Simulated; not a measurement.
# Hf2Br8, PBEsol: a self-consistent calculation at fixed positions

Program: an electronic-structure code (development build), plane waves with its own PAW datasets. The cell is a known structure type with other elements put in, at an estimated volume. It was generated, and needn't be a real material.

## Input

Lengths are in Å, energies in eV and positions fractional. Keys for the starting density, mixing and convergence are left out.

```yaml
crystal:
  lattice:
    - [6.70972, 0.0, 0.0]
    - [0.0, 7.823234, 0.0]
    - [-2.14605, 0.0, 6.214948]
  atoms:
    - { symbol: Hf, position: [0.5, 0.33737, 0.25] }
    - { symbol: Hf, position: [0.5, 0.66263, 0.75] }
    - { symbol: Br, position: [0.2742, 0.6063, 0.0029] }
    - { symbol: Br, position: [0.7258, 0.6063, 0.4971] }
    - { symbol: Br, position: [0.7258, 0.3937, 0.9971] }
    - { symbol: Br, position: [0.2742, 0.3937, 0.5029] }
    - { symbol: Br, position: [0.2443, 0.1375, 0.0233] }
    - { symbol: Br, position: [0.7557, 0.1375, 0.4767] }
    - { symbol: Br, position: [0.7557, 0.8625, 0.9767] }
    - { symbol: Br, position: [0.2443, 0.8625, 0.5233] }
kpoints:
  mp_grid: { grid: [3, 3, 3], shift: [0.5, 0.5, 0.5] }
magnetization:
  spin_polarized: false
scf:
  occupations: { method: fermi_dirac, width: 0.1338 }
  lower_state_search: "off"
hamiltonian:
  pseudopotentials: { kind: paw }
  xc: pbesol
basis:
  ecutwfc: 420
```

## Result

- Free energy: -53101.5574 eV per cell, -5310.1557 eV per atom (its zero depends on the PAW datasets)
- Energy extrapolated to zero smearing: -53101.5573 eV per cell
- Valence electrons: 108
- k-points at the start of the run: 10
- Spin: not polarised

Electrons near each atom are the smooth valence density's integral over a sphere (radii in Å: Hf 1.40, Br 1.40). The spheres may overlap, only waves up to 11 Å⁻¹ are summed, and the values aren't ionic charges.

| Atom | Electrons |
|---|---|
| Hf 1 | 23.98 |
| Hf 2 | 23.98 |
| Br 3 | 6.12 |
| Br 4 | 6.12 |
| Br 5 | 6.12 |
| Br 6 | 6.12 |
| Br 7 | 6.12 |
| Br 8 | 6.12 |
| Br 9 | 6.12 |
| Br 10 | 6.12 |

Long-wave Fourier components of the smooth valence density, as the integral over the cell of the density times exp(-iG·r), in electrons:

| h k l | d, Å | Re | Im |
|---|---|---|---|
| 0 1 0 | 7.823 | -28.3 | 0.00 |
| 1 0 0 | 6.342 | -49.0 | 0.00 |
| 1 1 0 | 4.927 | 25.4 | 0.00 |
| 1 -1 0 | 4.927 | 25.4 | 0.00 |
| 0 1 1 | 4.866 | -38.9 | 0.00 |
| 0 1 -1 | 4.866 | 38.9 | 0.00 |
| 1 1 -1 | 4.449 | -38.4 | 0.00 |
| 1 -1 -1 | 4.449 | 38.4 | 0.00 |
| 0 2 0 | 3.912 | -17.1 | 0.00 |
| 1 1 1 | 3.458 | 29.7 | 0.00 |
| 1 -1 1 | 3.458 | -29.7 | 0.00 |
| 1 2 0 | 3.329 | 16.2 | 0.00 |
| 1 -2 0 | 3.329 | 16.2 | 0.00 |
| 0 2 1 | 3.311 | 30.4 | 0.00 |

This state isn't known to be the ground state.
